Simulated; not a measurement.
# N2Br2H8, PBE: a self-consistent calculation at fixed positions

Program: an electronic-structure code (development build), plane waves with its own PAW datasets. The cell matches entry 1008129 of the Crystallography Open Database, at 1.027 times its volume per atom.

## Input

Lengths are in Å, energies in eV and positions fractional. Keys for the starting density, mixing and convergence are left out.

```yaml
crystal:
  lattice:
    - [5.877792, 0.0, 0.0]
    - [0.0, 5.877792, 0.0]
    - [0.0, 0.0, 4.172768]
  atoms:
    - { symbol: "N", position: [0.0, 0.0, 0.0] }
    - { symbol: "N", position: [0.5, 0.5, 0.0] }
    - { symbol: Br, position: [0.0, 0.5, 0.47] }
    - { symbol: Br, position: [0.5, 0.0, 0.53] }
    - { symbol: H, position: [0.0, 0.147, 0.147] }
    - { symbol: H, position: [0.353, 0.5, 0.147] }
    - { symbol: H, position: [0.0, 0.853, 0.147] }
    - { symbol: H, position: [0.647, 0.5, 0.147] }
    - { symbol: H, position: [0.5, 0.353, 0.853] }
    - { symbol: H, position: [0.853, 0.0, 0.853] }
    - { symbol: H, position: [0.5, 0.647, 0.853] }
    - { symbol: H, position: [0.147, 0.0, 0.853] }
kpoints:
  mp_grid: { grid: [3, 3, 4], shift: [0.5, 0.5, 0.5] }
magnetization:
  spin_polarized: false
scf:
  occupations: { method: fermi_dirac }
  lower_state_search: "off"
hamiltonian:
  pseudopotentials: { kind: paw }
  xc: pbe
basis:
  ecutwfc: 420
```

## Result

- Free energy: -6467.7344 eV per cell, -538.9779 eV per atom (its zero depends on the PAW datasets)
- Energy extrapolated to zero smearing: -6467.7344 eV per cell
- Valence electrons: 32
- k-points at the start of the run: 6
- Spin: not polarised

Electrons near each atom are the smooth valence density's integral over a sphere (radii in Å: N 1.02, Br 1.40, H 0.66). The spheres may overlap, only waves up to 11 Å⁻¹ are summed, and the values aren't ionic charges.

| Atom | Electrons |
|---|---|
| N 1 | 5.54 |
| N 2 | 5.54 |
| Br 3 | 6.08 |
| Br 4 | 6.08 |
| H 5 | 0.86 |
| H 6 | 0.86 |
| H 7 | 0.86 |
| H 8 | 0.86 |
| H 9 | 0.86 |
| H 10 | 0.86 |
| H 11 | 0.86 |
| H 12 | 0.86 |

Long-wave Fourier components of the smooth valence density, as its integral over the cell times exp(-iG·r), in electrons:

| h k l | d, Å | Re | Im |
|---|---|---|---|
| 0 0 1 | 4.173 | 2.53 | 0.00 |
| 1 1 0 | 4.156 | 2.35 | 0.00 |
| 1 -1 0 | 4.156 | 2.35 | 0.00 |
| 0 1 1 | 3.402 | 0.00 | 2.09 |
| 0 1 -1 | 3.402 | 0.00 | -2.09 |
| 1 0 1 | 3.402 | 0.00 | -2.09 |
| 1 0 -1 | 3.402 | 0.00 | 2.09 |
| 1 1 1 | 2.945 | 13.8 | 0.00 |
| 1 1 -1 | 2.945 | 13.8 | 0.00 |
| 1 -1 1 | 2.945 | 13.8 | 0.00 |
| 1 -1 -1 | 2.945 | 13.8 | 0.00 |
| 0 2 0 | 2.939 | 13.9 | 0.00 |
| 2 0 0 | 2.939 | 13.9 | 0.00 |
| 0 2 1 | 2.403 | 3.25 | 0.00 |

This state isn't known to be the ground state.
